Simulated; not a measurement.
# Fe9Dy3, PBE: a self-consistent calculation at fixed positions

Program: an electronic-structure code (development build), plane waves with its own PAW datasets. The cell is a known structure type with other elements put in, then strained and with its atoms displaced. It was generated, and needn't be a real material.

## Input

Lengths are in Å, energies in eV and positions fractional. Keys for the starting density, mixing and convergence are left out.

```yaml
crystal:
  lattice:
    - [5.095429, -0.037784, -0.002613]
    - [-2.580436, 4.455712, 0.032241]
    - [-2.562787, 1.554774, 8.102763]
  atoms:
    - { symbol: Fe, position: [0.559776, 0.392745, 0.239137] }
    - { symbol: Fe, position: [0.589317, 0.939259, 0.263175] }
    - { symbol: Fe, position: [0.054097, 0.380929, 0.250934] }
    - { symbol: Fe, position: [0.38792, 0.577513, 0.743984] }
    - { symbol: Fe, position: [0.915632, 0.579657, 0.750708] }
    - { symbol: Fe, position: [0.393735, 0.065733, 0.742203] }
    - { symbol: Fe, position: [0.376691, 0.67205, 0.030389] }
    - { symbol: Fe, position: [0.665124, 0.320223, 0.986613] }
    - { symbol: Dy, position: [0.99402, 0.976039, 0.001088] }
    - { symbol: Fe, position: [0.508027, 0.492627, 0.492385] }
    - { symbol: Dy, position: [0.129041, 0.886592, 0.390608] }
    - { symbol: Dy, position: [0.858275, 0.162014, 0.560632] }
kpoints:
  mp_grid: { grid: [4, 4, 3], shift: [0.0, 0.5, 0.5] }
magnetization:
  spin_polarized: false
scf:
  occupations: { method: fermi_dirac }
  lower_state_search: "off"
hamiltonian:
  pseudopotentials: { kind: paw }
  xc: pbe
basis:
  ecutwfc: 420
```

## Result

- Free energy: -72126.9337 eV per cell, -6010.5778 eV per atom (its zero depends on the PAW datasets)
- Energy extrapolated to zero smearing: -72125.6243 eV per cell
- Valence electrons: 204
- k-points at the start of the run: 24
- Spin: not polarised

Electrons near each atom are the smooth valence density's integral over a sphere (radii in Å: Fe 1.40, Dy 1.40). The spheres may overlap, only waves up to 11 Å⁻¹ are summed, and the values aren't ionic charges.

| Atom | Electrons |
|---|---|
| Fe 1 | 16.06 |
| Fe 2 | 16.02 |
| Fe 3 | 15.97 |
| Fe 4 | 15.70 |
| Fe 5 | 15.77 |
| Fe 6 | 15.76 |
| Fe 7 | 15.79 |
| Fe 8 | 15.75 |
| Dy 9 | 17.96 |
| Fe 10 | 15.80 |
| Dy 11 | 18.19 |
| Dy 12 | 18.09 |

Long-wave Fourier components of the smooth valence density, as its integral over the cell times exp(-iG·r), in electrons:

| h k l | d, Å | Re | Im |
|---|---|---|---|
| 0 0 1 | 8.091 | 0.30 | -7.27 |
| 1 -1 -1 | 4.380 | -13.7 | 1.68 |
| 0 1 0 | 4.353 | -9.35 | -6.91 |
| 1 0 0 | 4.325 | -14.2 | 1.64 |
| 0 1 1 | 4.185 | -6.96 | -0.60 |
| 1 -1 0 | 4.165 | -2.62 | -1.88 |
| 1 0 -1 | 4.120 | -7.06 | -0.35 |
| 0 0 2 | 4.045 | -11.3 | 1.14 |
| 1 -1 -2 | 3.600 | 1.55 | 1.77 |
| 1 0 1 | 3.567 | 0.02 | 0.89 |
| 0 1 -1 | 3.558 | 3.56 | 11.6 |
| 0 1 2 | 3.298 | 3.01 | 6.38 |
| 1 -1 1 | 3.266 | 5.51 | -5.24 |
| 1 0 -2 | 3.246 | 3.25 | 5.79 |

This state isn't known to be the ground state.
